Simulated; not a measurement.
# FeKS2O8, a composed functional: a self-consistent calculation at fixed positions

Program: an electronic-structure code (development build), plane waves with its own PAW datasets. The cell is a slab in vacuum. It was generated, and needn't be a real material.

## Input

Lengths are in Å, energies in eV and positions fractional. Keys for the starting density, mixing and convergence are left out.

```yaml
crystal:
  lattice:
    - [4.928058, 0.0, 0.0]
    - [2.15759, -4.523684, 0.0]
    - [0.0, 0.0, 24.21716503]
  atoms:
    - { symbol: Fe, position: [0.025747, 0.028822, 0.37322596] }
    - { symbol: K, position: [0.021149, 0.047445, 0.53719754] }
    - { symbol: S, position: [0.393407, 0.463073, 0.63823771] }
    - { symbol: S, position: [0.635198, 0.654276, 0.43942487] }
    - { symbol: O, position: [0.240586, 0.280496, 0.35099071] }
    - { symbol: O, position: [0.760005, 0.754114, 0.39158053] }
    - { symbol: O, position: [0.310407, 0.347969, 0.58193562] }
    - { symbol: O, position: [0.696042, 0.721113, 0.49541479] }
    - { symbol: O, position: [0.292107, 0.7625, 0.64900929] }
    - { symbol: O, position: [0.291351, 0.775436, 0.43151599] }
    - { symbol: O, position: [0.732566, 0.321973, 0.43407682] }
    - { symbol: O, position: [0.756805, 0.317194, 0.63962532] }
kpoints:
  mp_grid: { grid: [4, 4, 1], shift: [0.5, 0.5, 0.0] }
magnetization:
  spin_polarized: false
scf:
  occupations: { method: fermi_dirac, width: 0.0398 }
  lower_state_search: "off"
hamiltonian:
  pseudopotentials: { kind: paw }
  xc:
    exchange: { pbe: { weight: 1.0, kappa: 0.605, mu: 0.1077 } }
    correlation: { pbe: { weight: 1.0, beta: 0.0664 } }
efield:
  axis: 3
  dipole_correction: true
basis:
  ecutwfc: 420
```

## Result

- Free energy: -12152.2156 eV per cell, -1012.6846 eV per atom (its zero depends on the PAW datasets)
- Energy extrapolated to zero smearing: -12152.1494 eV per cell
- Valence electrons: 85
- k-points at the start of the run: 8
- Spin: not polarised

Electrons near each atom are the smooth valence density's integral over a sphere (radii in Å: Fe 1.40, K 1.40, S 1.32, O 0.95). The spheres may overlap, only waves up to 11 Å⁻¹ are summed, and the values aren't ionic charges.

| Atom | Electrons |
|---|---|
| Fe 1 | 15.18 |
| K 2 | 7.80 |
| S 3 | 8.11 |
| S 4 | 9.63 |
| O 5 | 5.25 |
| O 6 | 5.83 |
| O 7 | 5.65 |
| O 8 | 5.88 |
| O 9 | 5.93 |
| O 10 | 5.81 |
| O 11 | 5.80 |
| O 12 | 5.61 |

Long-wave Fourier components of the smooth valence density, as its integral over the cell times exp(-iG·r), in electrons:

| h k l | d, Å | Re | Im |
|---|---|---|---|
| 0 0 1 | 24.217 | -66.6 | -8.26 |
| 0 0 2 | 12.109 | 23.8 | 14.1 |
| 0 0 3 | 8.072 | 16.3 | -15.2 |
| 0 0 4 | 6.054 | -32.0 | 10.6 |
| 0 0 5 | 4.843 | 21.2 | -1.91 |
| 0 1 0 | 4.524 | 5.56 | -0.34 |
| 1 0 0 | 4.448 | 8.14 | -2.05 |
| 0 1 1 | 4.447 | -2.75 | -12.8 |
| 0 1 -1 | 4.447 | -6.07 | 9.68 |
| 1 0 1 | 4.375 | -2.99 | -11.5 |
| 1 0 -1 | 4.375 | -8.87 | 9.52 |
| 0 1 2 | 4.238 | -4.16 | 20.0 |
| 0 1 -2 | 4.238 | 7.08 | -8.75 |
| 1 1 0 | 4.202 | 20.7 | -12.7 |

This state isn't known to be the ground state.
